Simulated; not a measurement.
# F6CdNi, r2SCAN: a self-consistent calculation at fixed positions

Program: an electronic-structure code (development build), plane waves with its own PAW datasets. The cell is a known structure type with other elements put in, then strained and with its atoms displaced. It was generated, and needn't be a real material.

## Input

Lengths are in Å, energies in eV and positions fractional. Keys for the starting density, mixing and convergence are left out.

```yaml
crystal:
  lattice:
    - [5.17913, -0.140635, -0.057872]
    - [-2.711359, 4.476604, 0.022068]
    - [0.029215, -2.944644, 4.547058]
  atoms:
    - { symbol: F, position: [0.469781, 0.308594, 0.293152] }
    - { symbol: F, position: [0.017243, 0.455979, 0.239903] }
    - { symbol: F, position: [0.811852, 0.823294, 0.246067] }
    - { symbol: F, position: [0.54618, 0.732576, 0.708849] }
    - { symbol: F, position: [0.001291, 0.581355, 0.744722] }
    - { symbol: F, position: [0.170465, 0.18194, 0.772344] }
    - { symbol: Cd, position: [0.552936, 0.017985, 0.506137] }
    - { symbol: Ni, position: [0.036218, 0.055336, 0.014114] }
kpoints:
  mp_grid: { grid: [5, 5, 4], shift: [0.5, 0.5, 0.0] }
magnetization:
  spin_polarized: true
scf:
  occupations: { method: fermi_dirac, width: 0.0108 }
hamiltonian:
  pseudopotentials: { kind: paw }
  xc: r2scan
total_charge: 1
basis:
  ecutwfc: 500
```

## Result

- Free energy: -18970.0624 eV per cell, -2371.2578 eV per atom (its zero depends on the PAW datasets)
- Energy extrapolated to zero smearing: -18970.0624 eV per cell
- Valence electrons: 79
- k-points at the start of the run: 51
- Spin: collinear
- Total spin moment of the cell: about 3.0 μB

Electrons near each atom are the smooth valence density's integral over a sphere (radii in Å: F 0.96, Cd 1.40, Ni 1.38). The spheres may overlap, only waves up to 11 Å⁻¹ are summed, and the values aren't ionic charges. The spin moments are the program's own, from other spheres that don't overlap.

| Atom | Electrons | Spin moment, μB |
|---|---|---|
| F 1 | 6.48 | 0.54 |
| F 2 | 6.56 | 0.12 |
| F 3 | 6.56 | -0.03 |
| F 4 | 6.47 | 0.56 |
| F 5 | 6.56 | 0.05 |
| F 6 | 6.62 | 0.17 |
| Cd 7 | 18.33 | 0.01 |
| Ni 8 | 17.72 | 1.46 |

Long-wave Fourier components of the smooth valence density, as its integral over the cell times exp(-iG·r), in electrons:

| h k l | d, Å | Re | Im |
|---|---|---|---|
| 0 0 1 | 4.542 | -3.11 | -0.77 |
| 1 -1 0 | 4.357 | 6.14 | 5.98 |
| 0 1 -1 | 4.193 | 4.61 | -5.29 |
| 1 0 0 | 4.124 | 5.37 | 1.99 |
| 1 -1 1 | 3.764 | 23.4 | -3.77 |
| 1 0 -1 | 3.706 | 24.8 | -7.84 |
| 0 1 0 | 3.690 | 19.7 | -4.96 |
| 1 -1 -1 | 2.755 | 28.7 | 1.08 |
| 0 1 -2 | 2.699 | 25.4 | -4.89 |
| 1 0 1 | 2.656 | 32.6 | -8.37 |
| 1 -2 1 | 2.614 | 12.0 | 1.78 |
| 2 -1 0 | 2.586 | 11.5 | -7.29 |
| 1 1 -1 | 2.494 | 7.50 | -10.2 |
| 1 0 -2 | 2.333 | -6.81 | 2.45 |

This state isn't known to be the ground state.
